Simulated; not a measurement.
# Se2Yb2, PBE: a self-consistent calculation at fixed positions

Program: an electronic-structure code (development build), plane waves with its own PAW datasets. The cell matches entry 1527370 of the Crystallography Open Database, at 1.021 times its volume per atom.

## Input

Lengths are in Å, energies in eV and positions fractional. Keys for the starting density, mixing and convergence are left out.

```yaml
crystal:
  lattice:
    - [2.84939798, 5.69879597, 2.84939798]
    - [2.84939798, 0.0, 2.84939798]
    - [-2.84939798, 0.0, 2.84939798]
  atoms:
    - { symbol: Se, position: [0.0, 0.5, 0.5] }
    - { symbol: Se, position: [0.5, 0.5, 0.0] }
    - { symbol: Yb, position: [0.0, 0.0, 0.0], spin: 1.0 }
    - { symbol: Yb, position: [0.5, 0.0, 0.5], spin: 1.0 }
kpoints:
  mp_grid: { grid: [3, 6, 5], shift: [0.0, 0.0, 0.0] }
magnetization:
  spin_polarized: true
scf:
  occupations: { method: tetrahedron }
hamiltonian:
  pseudopotentials: { kind: paw }
  xc: pbe
basis:
  ecutwfc: 420
```

## Result

- Free energy: -38535.8109 eV per cell, -9633.9527 eV per atom (its zero depends on the PAW datasets)
- Valence electrons: 80
- k-points at the start of the run: 46 (the crystal's symmetry wasn't imposed)
- Spin: collinear, with every site's spin moment under 0.01 μB

Electrons near each atom are the smooth valence density's integral over a sphere (radii in Å: Se 1.40, Yb 1.40). The spheres may overlap, only waves up to 11 Å⁻¹ are summed, and the values aren't ionic charges.

| Atom | Electrons |
|---|---|
| Se 1 | 15.23 |
| Se 2 | 15.23 |
| Yb 3 | 22.07 |
| Yb 4 | 22.07 |

Long-wave Fourier components of the smooth valence density, as its integral over the cell times exp(-iG·r), in electrons:

| h k l | d, Å | Re | Im |
|---|---|---|---|
| 0 1 0 | 3.290 | 11.5 | 0.00 |
| 1 0 1 | 3.290 | 11.5 | 0.00 |
| 1 0 -1 | 3.290 | 11.5 | 0.00 |
| 2 1 0 | 3.290 | 11.5 | 0.00 |
| 2 0 0 | 2.849 | 53.1 | 0.00 |
| 1 1 1 | 2.849 | 53.1 | 0.00 |
| 1 1 -1 | 2.849 | 53.1 | 0.00 |
| 1 -1 1 | 2.015 | 39.7 | 0.00 |
| 1 -1 -1 | 2.015 | 39.7 | 0.00 |
| 3 1 1 | 2.015 | 39.7 | 0.00 |
| 3 1 -1 | 2.015 | 39.7 | 0.00 |
| 0 0 2 | 2.015 | 39.7 | 0.00 |
| 2 2 0 | 2.015 | 39.7 | 0.00 |
| 2 -1 0 | 1.718 | 6.73 | 0.00 |

This state isn't known to be the ground state.
